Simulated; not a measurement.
# NdGd3As4, PBE: a self-consistent calculation at fixed positions

Program: an electronic-structure code (development build), plane waves with its own PAW datasets. The cell is a crystal's, with a point defect. It was generated, and needn't be a real material.

## Input

Lengths are in Å, energies in eV and positions fractional. Keys for the starting density, mixing and convergence are left out.

```yaml
crystal:
  lattice:
    - [-5.966261, 0.045388, -0.047648]
    - [0.047648, -0.013457, 5.884614]
    - [2.961566, 5.909545, 2.952675]
  atoms:
    - { symbol: Nd, position: [0.982444, 0.986997, 0.998582] }
    - { symbol: Gd, position: [0.475197, 0.462312, 0.026531] }
    - { symbol: Gd, position: [0.755933, 0.760099, 0.50779] }
    - { symbol: Gd, position: [0.27412, 0.24574, 0.516744] }
    - { symbol: As, position: [0.764671, 0.219936, 0.484744] }
    - { symbol: As, position: [0.22956, 0.734365, 0.482317] }
    - { symbol: As, position: [0.004632, 0.493704, 0.977727] }
    - { symbol: As, position: [0.496443, 0.987776, 0.984299] }
kpoints:
  mp_grid: { grid: [4, 4, 3], shift: [0.5, 0.5, 0.0] }
magnetization:
  spin_polarized: false
scf:
  occupations: { method: fermi_dirac }
  lower_state_search: "off"
hamiltonian:
  pseudopotentials: { kind: paw }
  xc: pbe
basis:
  ecutwfc: 420
```

## Result

- Free energy: -54739.9906 eV per cell, -6842.4988 eV per atom (its zero depends on the PAW datasets)
- Energy extrapolated to zero smearing: -54738.4194 eV per cell
- Valence electrons: 128
- k-points at the start of the run: 24
- Spin: not polarised

Electrons near each atom are the smooth valence density's integral over a sphere (radii in Å: Nd 1.40, Gd 1.40, As 1.40). The spheres may overlap, only waves up to 11 Å⁻¹ are summed, and the values aren't ionic charges.

| Atom | Electrons |
|---|---|
| Nd 1 | 11.52 |
| Gd 2 | 15.86 |
| Gd 3 | 15.87 |
| Gd 4 | 15.83 |
| As 5 | 14.25 |
| As 6 | 14.16 |
| As 7 | 14.22 |
| As 8 | 14.21 |

Long-wave Fourier components of the smooth valence density, as its integral over the cell times exp(-iG·r), in electrons:

| h k l | d, Å | Re | Im |
|---|---|---|---|
| 0 0 1 | 5.938 | -4.26 | 0.34 |
| 1 0 0 | 5.363 | -2.76 | -1.59 |
| 1 0 -1 | 5.298 | -5.40 | -4.59 |
| 0 1 0 | 5.282 | -1.25 | -1.94 |
| 0 1 1 | 5.263 | -5.57 | -0.33 |
| 1 -1 -1 | 4.223 | -4.57 | 0.19 |
| 1 1 0 | 4.156 | -5.42 | 12.4 |
| 1 -1 0 | 3.464 | -1.10 | 1.61 |
| 1 -1 -2 | 3.419 | 0.52 | 18.5 |
| 1 1 1 | 3.417 | -1.16 | -9.86 |
| 1 1 -1 | 3.393 | -3.24 | 6.86 |
| 1 0 1 | 3.322 | -4.70 | 0.22 |
| 0 1 -1 | 3.291 | -5.92 | -3.22 |
| 0 1 2 | 3.278 | -3.53 | 1.59 |

This state isn't known to be the ground state.
